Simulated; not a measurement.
# CsF3P, PBE: a self-consistent calculation at fixed positions

Program: an electronic-structure code (development build), plane waves with its own PAW datasets. The cell is a known structure type with other elements put in, at an estimated volume. It was generated, and needn't be a real material.

## Input

Lengths are in Å, energies in eV and positions fractional. Keys for the starting density, mixing and convergence are left out.

```yaml
crystal:
  lattice:
    - [4.567101, 0.0, 0.0]
    - [0.0, 4.567101, 0.0]
    - [0.0, 0.0, 4.567101]
  atoms:
    - { symbol: Cs, position: [0.5, 0.5, 0.5] }
    - { symbol: F, position: [0.5, 0.0, 0.0] }
    - { symbol: F, position: [0.0, 0.5, 0.0] }
    - { symbol: F, position: [0.0, 0.0, 0.5] }
    - { symbol: P, position: [0.0, 0.0, 0.0] }
kpoints:
  mp_grid: { grid: [4, 4, 4], shift: [0.0, 0.0, 0.0] }
magnetization:
  spin_polarized: false
scf:
  occupations: { method: gaussian, width: 0.0135 }
  lower_state_search: "off"
hamiltonian:
  pseudopotentials: { kind: paw }
  xc: pbe
basis:
  ecutwfc: 420
```

## Result

- Free energy: -8851.6529 eV per cell, -1770.3306 eV per atom (its zero depends on the PAW datasets)
- Energy extrapolated to zero smearing: -8851.6526 eV per cell
- Valence electrons: 35
- k-points at the start of the run: 10
- Spin: not polarised

Electrons near each atom are the smooth valence density's integral over a sphere (radii in Å: Cs 1.40, F 0.96, P 1.39). The spheres may overlap, only waves up to 11 Å⁻¹ are summed, and the values aren't ionic charges.

| Atom | Electrons |
|---|---|
| Cs 1 | 6.70 |
| F 2 | 6.60 |
| F 3 | 6.60 |
| F 4 | 6.60 |
| P 5 | 3.73 |

Long-wave Fourier components of the smooth valence density, as its integral over the cell times exp(-iG·r), in electrons:

| h k l | d, Å | Re | Im |
|---|---|---|---|
| 0 0 1 | 4.567 | 3.88 | 0.00 |
| 0 1 0 | 4.567 | 3.88 | 0.00 |
| 1 0 0 | 4.567 | 3.88 | 0.00 |
| 0 1 1 | 3.229 | -0.45 | 0.00 |
| 0 1 -1 | 3.229 | -0.45 | 0.00 |
| 1 0 1 | 3.229 | -0.45 | 0.00 |
| 1 0 -1 | 3.229 | -0.45 | 0.00 |
| 1 1 0 | 3.229 | -0.45 | 0.00 |
| 1 -1 0 | 3.229 | -0.45 | 0.00 |
| 1 1 1 | 2.637 | -16.2 | 0.00 |
| 1 1 -1 | 2.637 | -16.2 | 0.00 |
| 1 -1 1 | 2.637 | -16.2 | 0.00 |
| 1 -1 -1 | 2.637 | -16.2 | 0.00 |
| 0 0 2 | 2.284 | 15.5 | 0.00 |

This state isn't known to be the ground state.
